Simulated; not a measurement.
# GdBi2O4I, a composed functional: a self-consistent calculation at fixed positions

Program: an electronic-structure code (development build), plane waves with its own PAW datasets. The cell matches entry 1526543 of the Crystallography Open Database, at 0.987 times its volume per atom.

## Input

Lengths are in Å, energies in eV and positions fractional. Keys for the starting density, mixing and convergence are left out.

```yaml
crystal:
  lattice:
    - [3.907958, 0.0, 0.0]
    - [0.0, 3.907958, 0.0]
    - [0.0, 0.0, 9.534713]
  atoms:
    - { symbol: Gd, position: [0.0, 0.0, 0.0] }
    - { symbol: Bi, position: [0.5, 0.5, 0.7396] }
    - { symbol: Bi, position: [0.5, 0.5, 0.2604] }
    - { symbol: O, position: [0.5, 0.0, 0.856] }
    - { symbol: O, position: [0.0, 0.5, 0.856] }
    - { symbol: O, position: [0.5, 0.0, 0.144] }
    - { symbol: O, position: [0.0, 0.5, 0.144] }
    - { symbol: I, position: [0.0, 0.0, 0.5] }
kpoints:
  mp_grid: { grid: [5, 5, 2], shift: [0.5, 0.5, 0.5] }
magnetization:
  spin_polarized: false
scf:
  occupations: { method: fermi_dirac }
  lower_state_search: "off"
hamiltonian:
  pseudopotentials: { kind: paw }
  xc: { exchange: rpbe, correlation: pbe }
basis:
  ecutwfc: 420
```

## Result

- Free energy: -43963.1921 eV per cell, -5495.3990 eV per atom (its zero depends on the PAW datasets)
- Energy extrapolated to zero smearing: -43962.8694 eV per cell
- Valence electrons: 89
- k-points at the start of the run: 6
- Spin: not polarised

Electrons near each atom are the smooth valence density's integral over a sphere (radii in Å: Gd 1.40, Bi 1.40, O 0.95, I 1.40). The spheres may overlap, only waves up to 11 Å⁻¹ are summed, and the values aren't ionic charges.

| Atom | Electrons |
|---|---|
| Gd 1 | 15.90 |
| Bi 2 | 12.72 |
| Bi 3 | 12.72 |
| O 4 | 5.69 |
| O 5 | 5.69 |
| O 6 | 5.69 |
| O 7 | 5.69 |
| I 8 | 15.14 |

Long-wave Fourier components of the smooth valence density, as its integral over the cell times exp(-iG·r), in electrons:

| h k l | d, Å | Re | Im |
|---|---|---|---|
| 0 0 1 | 9.535 | 13.5 | 0.00 |
| 0 0 2 | 4.767 | 0.43 | 0.00 |
| 0 1 0 | 3.908 | 5.40 | 0.00 |
| 1 0 0 | 3.908 | 5.40 | 0.00 |
| 0 1 1 | 3.616 | 1.76 | 0.00 |
| 0 1 -1 | 3.616 | 1.76 | 0.00 |
| 1 0 1 | 3.616 | 1.76 | 0.00 |
| 1 0 -1 | 3.616 | 1.76 | 0.00 |
| 0 0 3 | 3.178 | -13.4 | 0.00 |
| 0 1 2 | 3.022 | 36.5 | 0.00 |
| 0 1 -2 | 3.022 | 36.5 | 0.00 |
| 1 0 2 | 3.022 | 36.5 | 0.00 |
| 1 0 -2 | 3.022 | 36.5 | 0.00 |
| 1 1 0 | 2.763 | 16.3 | 0.00 |

This state isn't known to be the ground state.
